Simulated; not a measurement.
# Cu2Sn2, r2SCAN: a self-consistent calculation at fixed positions

Program: an electronic-structure code (development build), plane waves with its own PAW datasets. The cell matches entry 9008892 of the Crystallography Open Database, at 1.030 times its volume per atom.

## Input

Lengths are in Å, energies in eV and positions fractional. Keys for the starting density, mixing and convergence are left out.

```yaml
crystal:
  lattice:
    - [4.230778, 0.0, 0.0]
    - [-2.115389, 3.663965, 0.0]
    - [0.0, 0.0, 5.135498]
  atoms:
    - { symbol: Cu, position: [0.0, 0.0, 0.0] }
    - { symbol: Cu, position: [0.0, 0.0, 0.5] }
    - { symbol: Sn, position: [0.33333, 0.66667, 0.25] }
    - { symbol: Sn, position: [0.66666, 0.33333, 0.75] }
kpoints:
  mp_grid: { grid: [5, 5, 4], shift: [0.0, 0.0, 0.0] }
magnetization:
  spin_polarized: false
scf:
  occupations: { method: fermi_dirac }
  lower_state_search: "off"
hamiltonian:
  pseudopotentials: { kind: paw }
  xc: r2scan
basis:
  ecutwfc: 500
```

## Result

- Free energy: -25339.5649 eV per cell, -6334.8912 eV per atom (its zero depends on the PAW datasets)
- Energy extrapolated to zero smearing: -25339.5382 eV per cell
- Valence electrons: 66
- k-points at the start of the run: 15
- Spin: not polarised

Electrons near each atom are the smooth valence density's integral over a sphere (radii in Å: Cu 1.40, Sn 1.40). The spheres may overlap, only waves up to 11 Å⁻¹ are summed, and the values aren't ionic charges.

| Atom | Electrons |
|---|---|
| Cu 1 | 18.67 |
| Cu 2 | 18.67 |
| Sn 3 | 12.14 |
| Sn 4 | 12.14 |

Long-wave Fourier components of the smooth valence density, as its integral over the cell times exp(-iG·r), in electrons:

| h k l | d, Å | Re | Im |
|---|---|---|---|
| 1 0 0 | 3.664 | 22.1 | 0.00 |
| 1 -1 0 | 3.664 | 22.1 | 0.00 |
| 0 1 0 | 3.664 | 22.1 | 0.00 |
| 0 1 1 | 2.983 | 14.0 | 0.00 |
| 0 1 -1 | 2.983 | -14.0 | 0.00 |
| 1 0 1 | 2.983 | -14.0 | 0.00 |
| 1 0 -1 | 2.983 | 14.0 | 0.00 |
| 1 -1 1 | 2.983 | 14.0 | 0.00 |
| 1 -1 -1 | 2.983 | -14.0 | 0.00 |
| 0 0 2 | 2.568 | 12.8 | 0.00 |
| 1 1 0 | 2.115 | 34.9 | 0.00 |
| 1 -2 0 | 2.115 | 34.9 | 0.00 |
| 2 -1 0 | 2.115 | 34.9 | 0.00 |
| 0 1 2 | 2.103 | 29.2 | 0.00 |

This state isn't known to be the ground state.
